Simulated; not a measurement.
# O4Pd2, PBE: a self-consistent calculation at fixed positions

Program: an electronic-structure code (development build), plane waves with its own PAW datasets. The cell is a known structure type with other elements put in, then strained and with its atoms displaced. It was generated, and needn't be a real material.

## Input

Lengths are in Å, energies in eV and positions fractional. Keys for the starting density, mixing and convergence are left out.

```yaml
crystal:
  lattice:
    - [4.704587, 0.08729, 0.049034]
    - [0.08729, 4.52792, 0.290908]
    - [0.034679, 0.20574, 3.351549]
  atoms:
    - { symbol: O, position: [0.313942, 0.304233, 0.030096] }
    - { symbol: O, position: [0.161935, 0.844031, 0.596739] }
    - { symbol: O, position: [0.648854, 0.707863, 0.974316] }
    - { symbol: O, position: [0.851053, 0.168593, 0.473848] }
    - { symbol: Pd, position: [0.051071, 0.927977, 0.037368] }
    - { symbol: Pd, position: [0.489843, 0.509007, 0.497471] }
kpoints:
  mp_grid: { grid: [4, 4, 5], shift: [0.0, 0.0, 0.5] }
magnetization:
  spin_polarized: false
scf:
  occupations: { method: fermi_dirac }
  lower_state_search: "off"
hamiltonian:
  pseudopotentials: { kind: paw }
  xc: pbe
basis:
  ecutwfc: 420
```

## Result

- Free energy: -16203.7521 eV per cell, -2700.6254 eV per atom (its zero depends on the PAW datasets)
- Energy extrapolated to zero smearing: -16203.6577 eV per cell
- Valence electrons: 60
- k-points at the start of the run: 42
- Spin: not polarised

Electrons near each atom are the smooth valence density's integral over a sphere (radii in Å: O 0.95, Pd 1.40). The spheres may overlap, only waves up to 11 Å⁻¹ are summed, and the values aren't ionic charges.

| Atom | Electrons |
|---|---|
| O 1 | 5.49 |
| O 2 | 5.88 |
| O 3 | 5.50 |
| O 4 | 5.42 |
| Pd 5 | 18.18 |
| Pd 6 | 17.30 |

Long-wave Fourier components of the smooth valence density, as the integral over the cell of the density times exp(-iG·r), in electrons:

| h k l | d, Å | Re | Im |
|---|---|---|---|
| 1 0 0 | 4.702 | -0.09 | -6.34 |
| 0 1 0 | 4.499 | 0.87 | 6.90 |
| 0 0 1 | 3.331 | 0.45 | -1.30 |
| 1 1 0 | 3.311 | 27.1 | 0.46 |
| 1 -1 0 | 3.194 | 25.3 | -5.44 |
| 0 1 1 | 2.853 | 11.3 | 3.89 |
| 1 0 1 | 2.740 | 12.8 | -4.84 |
| 1 0 -1 | 2.696 | 11.6 | -1.97 |
| 0 1 -1 | 2.531 | 15.3 | 5.30 |
| 1 1 1 | 2.480 | -10.9 | 0.66 |
| 1 -1 -1 | 2.399 | 6.16 | -4.46 |
| 2 0 0 | 2.351 | 10.1 | -4.96 |
| 0 2 0 | 2.250 | 5.31 | 6.55 |
| 1 1 -1 | 2.235 | -12.1 | 1.77 |

This state isn't known to be the ground state.
